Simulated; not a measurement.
# Cs3Se2O8H, PBE: a self-consistent calculation at fixed positions

Program: an electronic-structure code (development build), plane waves with its own PAW datasets. The cell is strained, with displaced atoms. It was generated, and needn't be a real material.

## Input

Lengths are in Å, energies in eV and positions fractional. Keys for the starting density, mixing and convergence are left out.

```yaml
crystal:
  lattice:
    - [5.521724, 3.250904, 0.005084]
    - [5.512095, -3.234481, 0.004883]
    - [3.255554, 0.004611, -8.084454]
  atoms:
    - { symbol: Cs, position: [0.993749, 0.005741, 0.001457] }
    - { symbol: Cs, position: [0.200267, 0.195646, 0.383761] }
    - { symbol: Cs, position: [0.803183, 0.800173, 0.609459] }
    - { symbol: Se, position: [0.43332, 0.418811, 0.7711] }
    - { symbol: Se, position: [0.578136, 0.568118, 0.23623] }
    - { symbol: O, position: [0.69609, 0.266648, 0.316346] }
    - { symbol: O, position: [0.726784, 0.305313, 0.677545] }
    - { symbol: O, position: [0.30298, 0.720834, 0.685181] }
    - { symbol: O, position: [0.271964, 0.698553, 0.304446] }
    - { symbol: O, position: [0.386439, 0.396476, 0.975074] }
    - { symbol: O, position: [0.60228, 0.613411, 0.021313] }
    - { symbol: O, position: [0.290683, 0.290698, 0.733425] }
    - { symbol: O, position: [0.705462, 0.715925, 0.260687] }
    - { symbol: H, position: [0.504605, 0.495571, 0.996058] }
kpoints:
  mp_grid: { grid: [4, 4, 3], shift: [0.0, 0.0, 0.0] }
magnetization:
  spin_polarized: false
scf:
  occupations: { method: gaussian, width: 0.0363 }
  lower_state_search: "off"
hamiltonian:
  pseudopotentials: { kind: paw }
  xc: pbe
basis:
  ecutwfc: 420
```

## Result

- Free energy: -32503.4501 eV per cell, -2321.6750 eV per atom (its zero depends on the PAW datasets)
- Energy extrapolated to zero smearing: -32503.4501 eV per cell
- Valence electrons: 108
- k-points at the start of the run: 26
- Spin: not polarised

Electrons near each atom are the smooth valence density's integral over a sphere (radii in Å: Cs 1.40, Se 1.40, O 0.95, H 0.66). The spheres may overlap, only waves up to 11 Å⁻¹ are summed, and the values aren't ionic charges.

| Atom | Electrons |
|---|---|
| Cs 1 | 6.68 |
| Cs 2 | 6.69 |
| Cs 3 | 6.68 |
| Se 4 | 17.90 |
| Se 5 | 17.72 |
| O 6 | 5.70 |
| O 7 | 5.72 |
| O 8 | 5.69 |
| O 9 | 5.69 |
| O 10 | 5.80 |
| O 11 | 5.71 |
| O 12 | 5.74 |
| O 13 | 5.78 |
| H 14 | 0.70 |

Long-wave Fourier components of the smooth valence density, as its integral over the cell times exp(-iG·r), in electrons:

| h k l | d, Å | Re | Im |
|---|---|---|---|
| 0 0 1 | 8.087 | 1.46 | -0.43 |
| 1 0 0 | 5.486 | -32.0 | 0.67 |
| 0 1 0 | 5.472 | -31.4 | -0.82 |
| 1 1 1 | 5.312 | -18.8 | 0.10 |
| 1 1 0 | 5.119 | 27.7 | 0.53 |
| 1 0 1 | 5.030 | 9.10 | -1.04 |
| 0 1 1 | 5.020 | 9.59 | -0.19 |
| 1 0 -1 | 4.170 | -21.6 | -0.40 |
| 0 1 -1 | 4.163 | -22.1 | 0.72 |
| 0 0 2 | 4.044 | -31.7 | 0.15 |
| 1 1 2 | 3.974 | -16.5 | -0.04 |
| 1 1 -1 | 3.741 | 31.5 | 0.33 |
| 1 0 2 | 3.618 | 32.9 | -0.72 |
| 0 1 2 | 3.614 | 33.0 | -0.06 |

This state isn't known to be the ground state.
